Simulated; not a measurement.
# S14C, a composed functional: a self-consistent calculation at fixed positions

Program: an electronic-structure code (development build), plane waves with its own PAW datasets. The cell matches entry 1539123 of the Crystallography Open Database, at 1.019 times its volume per atom.

## Input

Lengths are in Å, energies in eV and positions fractional. Keys for the starting density, mixing and convergence are left out.

```yaml
crystal:
  lattice:
    - [5.36736311, 3.09885223, 3.87441305]
    - [-5.36736311, 3.09885223, 3.87441305]
    - [0.0, -6.19769439, 3.87441305]
  atoms:
    - { symbol: S, position: [0.30717, 0.69283, 0.0] }
    - { symbol: S, position: [0.0, 0.30717, 0.69283] }
    - { symbol: S, position: [0.69283, 0.0, 0.30717] }
    - { symbol: S, position: [0.69283, 0.30717, 0.0] }
    - { symbol: S, position: [0.0, 0.69283, 0.30717] }
    - { symbol: S, position: [0.30717, 0.0, 0.69283] }
    - { symbol: S, position: [0.22734, 0.84304, 0.22734] }
    - { symbol: S, position: [0.22734, 0.22734, 0.84304] }
    - { symbol: S, position: [0.84304, 0.22734, 0.22734] }
    - { symbol: S, position: [0.77266, 0.15696, 0.77266] }
    - { symbol: S, position: [0.15696, 0.77266, 0.77266] }
    - { symbol: S, position: [0.77266, 0.77266, 0.15696] }
    - { symbol: C, position: [0.5, 0.5, 0.5] }
    - { symbol: S, position: [0.36608, 0.36608, 0.36608] }
    - { symbol: S, position: [0.63392, 0.63392, 0.63392] }
kpoints:
  mp_grid: { grid: [3, 3, 3], shift: [0.5, 0.5, 0.5] }
magnetization:
  spin_polarized: false
scf:
  occupations: { method: fermi_dirac }
  lower_state_search: "off"
hamiltonian:
  pseudopotentials: { kind: paw }
  xc:
    exchange: { pbe: { weight: 1.0, kappa: 0.688, mu: 0.1184 } }
    correlation: pbe
basis:
  ecutwfc: 420
```

## Result

- Free energy: -12574.2870 eV per cell, -838.2858 eV per atom (its zero depends on the PAW datasets)
- Energy extrapolated to zero smearing: -12574.2870 eV per cell
- Valence electrons: 88
- k-points at the start of the run: 6
- Spin: not polarised

Electrons near each atom are the smooth valence density's integral over a sphere (radii in Å: S 1.32, C 1.06). The spheres may overlap, only waves up to 11 Å⁻¹ are summed, and the values aren't ionic charges.

| Atom | Electrons |
|---|---|
| S 1 | 5.47 |
| S 2 | 5.47 |
| S 3 | 5.47 |
| S 4 | 5.47 |
| S 5 | 5.47 |
| S 6 | 5.47 |
| S 7 | 5.47 |
| S 8 | 5.47 |
| S 9 | 5.47 |
| S 10 | 5.47 |
| S 11 | 5.47 |
| S 12 | 5.47 |
| C 13 | 4.29 |
| S 14 | 5.66 |
| S 15 | 5.66 |

Long-wave Fourier components of the smooth valence density, as its integral over the cell times exp(-iG·r), in electrons:

| h k l | d, Å | Re | Im |
|---|---|---|---|
| 0 0 1 | 7.260 | 1.20 | 0.00 |
| 0 1 0 | 7.260 | 1.20 | 0.00 |
| 1 0 0 | 7.260 | 1.20 | 0.00 |
| 0 1 -1 | 5.367 | -5.29 | 0.00 |
| 1 0 -1 | 5.367 | -5.29 | 0.00 |
| 1 -1 0 | 5.367 | -5.29 | 0.00 |
| 0 1 1 | 4.928 | 12.2 | 0.00 |
| 1 0 1 | 4.928 | 12.2 | 0.00 |
| 1 1 0 | 4.928 | 12.2 | 0.00 |
| 1 -1 1 | 4.316 | -9.49 | 0.00 |
| 1 -1 -1 | 4.316 | -9.49 | 0.00 |
| 1 1 -1 | 4.316 | -9.49 | 0.00 |
| 1 1 1 | 3.874 | 17.9 | 0.00 |
| 0 0 2 | 3.630 | -16.4 | 0.00 |

This state isn't known to be the ground state.
